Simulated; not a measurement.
# FFeC2O6, a composed functional: a self-consistent calculation at fixed positions

Program: an electronic-structure code (development build), plane waves with its own PAW datasets. The cell is a known structure type with other elements put in, at an estimated volume. It was generated, and needn't be a real material.

## Input

Lengths are in Å, energies in eV and positions fractional. Keys for the starting density, mixing and convergence are left out.

```yaml
crystal:
  lattice:
    - [4.42920919, 0.0, 0.0]
    - [-2.2146041, 3.83580718, 0.0]
    - [-2.2146041, 1.27859975, 4.91304363]
  atoms:
    - { symbol: F, position: [0.0, 0.0, 0.0] }
    - { symbol: Fe, position: [0.5, 0.5, 0.5] }
    - { symbol: C, position: [0.7577, 0.2423, 0.2731] }
    - { symbol: C, position: [0.2423, 0.7577, 0.7269] }
    - { symbol: O, position: [0.0389, 0.279, 0.268] }
    - { symbol: O, position: [0.721, 0.4919, 0.268] }
    - { symbol: O, position: [0.5081, 0.9611, 0.268] }
    - { symbol: O, position: [0.9611, 0.721, 0.732] }
    - { symbol: O, position: [0.279, 0.5081, 0.732] }
    - { symbol: O, position: [0.4919, 0.0389, 0.732] }
kpoints:
  mp_grid: { grid: [5, 5, 4], shift: [0.5, 0.5, 0.0] }
magnetization:
  spin_polarized: false
scf:
  occupations: { method: fermi_dirac }
  lower_state_search: "off"
hamiltonian:
  pseudopotentials: { kind: paw }
  xc: { exchange: { rpw86: 0.59, b88: 0.41 }, correlation: pbe }
basis:
  ecutwfc: 420
```

## Result

- Free energy: -9233.1772 eV per cell, -923.3177 eV per atom (its zero depends on the PAW datasets)
- Energy extrapolated to zero smearing: -9233.0147 eV per cell
- Valence electrons: 67
- k-points at the start of the run: 51
- Spin: not polarised

Electrons near each atom are the smooth valence density's integral over a sphere (radii in Å: F 0.96, Fe 1.40, C 1.06, O 0.95). The spheres may overlap, only waves up to 11 Å⁻¹ are summed, and the values aren't ionic charges.

| Atom | Electrons |
|---|---|
| F 1 | 6.48 |
| Fe 2 | 16.67 |
| C 3 | 7.35 |
| C 4 | 7.35 |
| O 5 | 6.11 |
| O 6 | 6.11 |
| O 7 | 6.11 |
| O 8 | 6.11 |
| O 9 | 6.11 |
| O 10 | 6.11 |

Long-wave Fourier components of the smooth valence density, as its integral over the cell times exp(-iG·r), in electrons:

| h k l | d, Å | Re | Im |
|---|---|---|---|
| 0 0 1 | 4.913 | -11.7 | 0.00 |
| 0 1 0 | 3.712 | -8.29 | 0.00 |
| 1 -1 -1 | 3.712 | -8.29 | 0.00 |
| 1 0 0 | 3.712 | -8.28 | 0.00 |
| 0 1 1 | 3.402 | 5.98 | 0.00 |
| 1 -1 0 | 3.402 | 5.98 | 0.00 |
| 1 0 -1 | 3.402 | 5.98 | 0.00 |
| 0 1 -1 | 2.657 | 25.6 | 0.00 |
| 1 0 1 | 2.657 | 25.6 | 0.00 |
| 1 -1 -2 | 2.657 | 25.6 | 0.00 |
| 0 0 2 | 2.457 | -10.8 | 0.00 |
| 0 1 2 | 2.337 | -1.45 | 0.00 |
| 1 0 -2 | 2.337 | -1.45 | 0.00 |
| 1 -1 1 | 2.337 | -1.45 | 0.00 |

This state isn't known to be the ground state.
